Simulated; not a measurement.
# B2P6, PBE: a self-consistent calculation at fixed positions

Program: an electronic-structure code (development build), plane waves with its own PAW datasets. The cell is a known structure type with other elements put in, then strained and with its atoms displaced. It was generated, and needn't be a real material.

## Input

Lengths are in Å, energies in eV and positions fractional. Keys for the starting density, mixing and convergence are left out.

```yaml
crystal:
  lattice:
    - [3.09276, -0.00028, 0.013225]
    - [1.546831, -5.009593, 0.009851]
    - [-0.033213, 0.005047, -7.79866]
  atoms:
    - { symbol: B, position: [0.746588, 0.508282, 0.763088] }
    - { symbol: B, position: [0.212835, 0.497385, 0.248165] }
    - { symbol: P, position: [0.459643, 0.129628, 0.747723] }
    - { symbol: P, position: [0.600987, 0.87569, 0.242887] }
    - { symbol: P, position: [0.137788, 0.754237, 0.963691] }
    - { symbol: P, position: [0.842098, 0.269278, 0.437235] }
    - { symbol: P, position: [0.932896, 0.24926, 0.04923] }
    - { symbol: P, position: [0.078972, 0.754907, 0.55357] }
kpoints:
  mp_grid: { grid: [6, 4, 3], shift: [0.0, 0.0, 0.5] }
magnetization:
  spin_polarized: false
scf:
  occupations: { method: fermi_dirac }
  lower_state_search: "off"
hamiltonian:
  pseudopotentials: { kind: paw }
  xc: pbe
basis:
  ecutwfc: 420
```

## Result

- Free energy: -4836.7873 eV per cell, -604.5984 eV per atom (its zero depends on the PAW datasets)
- Energy extrapolated to zero smearing: -4836.7144 eV per cell
- Valence electrons: 36
- k-points at the start of the run: 38
- Spin: not polarised

Electrons near each atom are the smooth valence density's integral over a sphere (radii in Å: B 1.15, P 1.39). The spheres may overlap, only waves up to 11 Å⁻¹ are summed, and the values aren't ionic charges.

| Atom | Electrons |
|---|---|
| B 1 | 2.27 |
| B 2 | 2.37 |
| P 3 | 4.15 |
| P 4 | 4.23 |
| P 5 | 4.19 |
| P 6 | 4.13 |
| P 7 | 4.20 |
| P 8 | 4.09 |

Long-wave Fourier components of the smooth valence density, as its integral over the cell times exp(-iG·r), in electrons:

| h k l | d, Å | Re | Im |
|---|---|---|---|
| 0 0 1 | 7.798 | 0.62 | -0.57 |
| 0 1 0 | 5.009 | 0.16 | 0.02 |
| 0 1 -1 | 4.217 | -0.21 | -0.01 |
| 0 1 1 | 4.212 | 0.63 | 0.24 |
| 0 0 2 | 3.899 | -0.43 | -0.20 |
| 0 1 -2 | 3.079 | -0.51 | 0.80 |
| 0 1 2 | 3.075 | 0.72 | -0.22 |
| 1 1 0 | 2.955 | 0.61 | 0.50 |
| 1 0 0 | 2.955 | 2.18 | 0.61 |
| 1 1 -1 | 2.771 | 0.03 | -1.09 |
| 1 0 -1 | 2.770 | 0.09 | -0.23 |
| 1 0 1 | 2.756 | 0.29 | -1.36 |
| 1 1 1 | 2.756 | -0.20 | -0.40 |
| 0 0 3 | 2.599 | 0.19 | -0.25 |

This state isn't known to be the ground state.
